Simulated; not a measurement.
# TlSn, PBE: a self-consistent calculation at fixed positions

Program: an electronic-structure code (development build), plane waves with its own PAW datasets. The cell is a known structure type with other elements put in, then strained and with its atoms displaced. It was generated, and needn't be a real material.

## Input

Lengths are in Å, energies in eV and positions fractional. Keys for the starting density, mixing and convergence are left out.

```yaml
crystal:
  lattice:
    - [-0.033274, 3.1494, 3.123911]
    - [3.144793, -0.025343, 3.11598]
    - [3.125144, 3.121821, -0.005694]
  atoms:
    - { symbol: Tl, position: [0.995922, 0.015651, 0.98665] }
    - { symbol: Sn, position: [0.4579, 0.501153, 0.530281] }
kpoints:
  mp_grid: { grid: [5, 5, 5], shift: [0.5, 0.5, 0.0] }
magnetization:
  spin_polarized: false
scf:
  occupations: { method: fermi_dirac }
  lower_state_search: "off"
hamiltonian:
  pseudopotentials: { kind: paw }
  xc: pbe
basis:
  ecutwfc: 420
```

## Result

- Free energy: -17467.8938 eV per cell, -8733.9469 eV per atom (its zero depends on the PAW datasets)
- Energy extrapolated to zero smearing: -17467.8649 eV per cell
- Valence electrons: 27
- k-points at the start of the run: 63
- Spin: not polarised

Electrons near each atom are the smooth valence density's integral over a sphere (radii in Å: Tl 1.40, Sn 1.40). The spheres may overlap, only waves up to 11 Å⁻¹ are summed, and the values aren't ionic charges.

| Atom | Electrons |
|---|---|
| Tl 1 | 11.29 |
| Sn 2 | 12.12 |

Long-wave Fourier components of the smooth valence density, as its integral over the cell times exp(-iG·r), in electrons:

| h k l | d, Å | Re | Im |
|---|---|---|---|
| 1 0 0 | 3.653 | -0.81 | -2.24 |
| 0 1 0 | 3.641 | -1.18 | -0.74 |
| 0 0 1 | 3.611 | -1.00 | 2.45 |
| 1 1 1 | 3.602 | -1.12 | -0.53 |
| 0 1 1 | 3.151 | 15.5 | -1.76 |
| 1 0 1 | 3.148 | 15.6 | 1.42 |
| 1 1 0 | 3.123 | 15.2 | 1.60 |
| 1 -1 0 | 2.246 | 10.4 | 2.20 |
| 1 0 -1 | 2.223 | 9.93 | 2.35 |
| 2 1 1 | 2.218 | 10.2 | 2.10 |
| 0 1 -1 | 2.216 | 10.3 | 0.25 |
| 1 2 1 | 2.213 | 10.5 | -0.04 |
| 1 1 2 | 2.209 | 10.4 | -0.30 |
| 1 -1 -1 | 1.910 | -0.93 | -2.06 |

This state isn't known to be the ground state.
